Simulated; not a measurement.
# Co5Th, PBE: a self-consistent calculation at fixed positions

Program: an electronic-structure code (development build), plane waves with its own PAW datasets. The cell is strained, with displaced atoms. It was generated, and needn't be a real material.

## Input

Lengths are in Å, energies in eV and positions fractional. Keys for the starting density, mixing and convergence are left out.

```yaml
crystal:
  lattice:
    - [2.615179, 4.435322, -0.026541]
    - [-2.54176, 4.392933, -0.010928]
    - [-0.012498, -0.017316, 4.102581]
  atoms:
    - { symbol: Co, position: [0.448557, 0.535052, 0.471433] }
    - { symbol: Co, position: [0.510563, 0.00763, 0.445054] }
    - { symbol: Co, position: [0.993689, 0.55824, 0.492913] }
    - { symbol: Co, position: [0.322623, 0.396179, 0.038045] }
    - { symbol: Co, position: [0.686604, 0.677261, 0.923984] }
    - { symbol: Th, position: [0.977376, 0.026556, 0.963305] }
kpoints:
  mp_grid: { grid: [4, 4, 5], shift: [0.0, 0.5, 0.0] }
magnetization:
  spin_polarized: false
scf:
  occupations: { method: fermi_dirac, width: 0.0133 }
  lower_state_search: "off"
hamiltonian:
  pseudopotentials: { kind: paw }
  xc: pbe
basis:
  ecutwfc: 420
```

## Result

- Free energy: -38863.4759 eV per cell, -6477.2460 eV per atom (its zero depends on the PAW datasets)
- Energy extrapolated to zero smearing: -38863.4716 eV per cell
- Valence electrons: 97
- k-points at the start of the run: 40
- Spin: not polarised

Electrons near each atom are the smooth valence density's integral over a sphere (radii in Å: Co 1.39, Th 1.40). The spheres may overlap, only waves up to 11 Å⁻¹ are summed, and the values aren't ionic charges.

| Atom | Electrons |
|---|---|
| Co 1 | 16.93 |
| Co 2 | 16.66 |
| Co 3 | 16.83 |
| Co 4 | 16.93 |
| Co 5 | 16.78 |
| Th 6 | 8.58 |

Long-wave Fourier components of the smooth valence density, as its integral over the cell times exp(-iG·r), in electrons:

| h k l | d, Å | Re | Im |
|---|---|---|---|
| 1 0 0 | 4.485 | -19.2 | -1.76 |
| 0 1 0 | 4.421 | -24.7 | 10.9 |
| 1 1 0 | 4.414 | -19.5 | 11.1 |
| 0 0 1 | 4.102 | -9.06 | -3.40 |
| 1 0 -1 | 3.041 | 13.7 | -3.28 |
| 1 1 -1 | 3.018 | -2.88 | -3.38 |
| 1 0 1 | 3.013 | -3.64 | 8.32 |
| 0 1 1 | 3.009 | -5.43 | -5.52 |
| 0 1 -1 | 3.006 | 7.41 | -3.79 |
| 1 1 1 | 2.992 | 13.6 | -3.01 |
| 1 -1 0 | 2.578 | 12.0 | 6.86 |
| 2 1 0 | 2.574 | 14.4 | -9.87 |
| 1 2 0 | 2.538 | 8.12 | -15.1 |
| 2 0 0 | 2.242 | 17.0 | 7.02 |

This state isn't known to be the ground state.
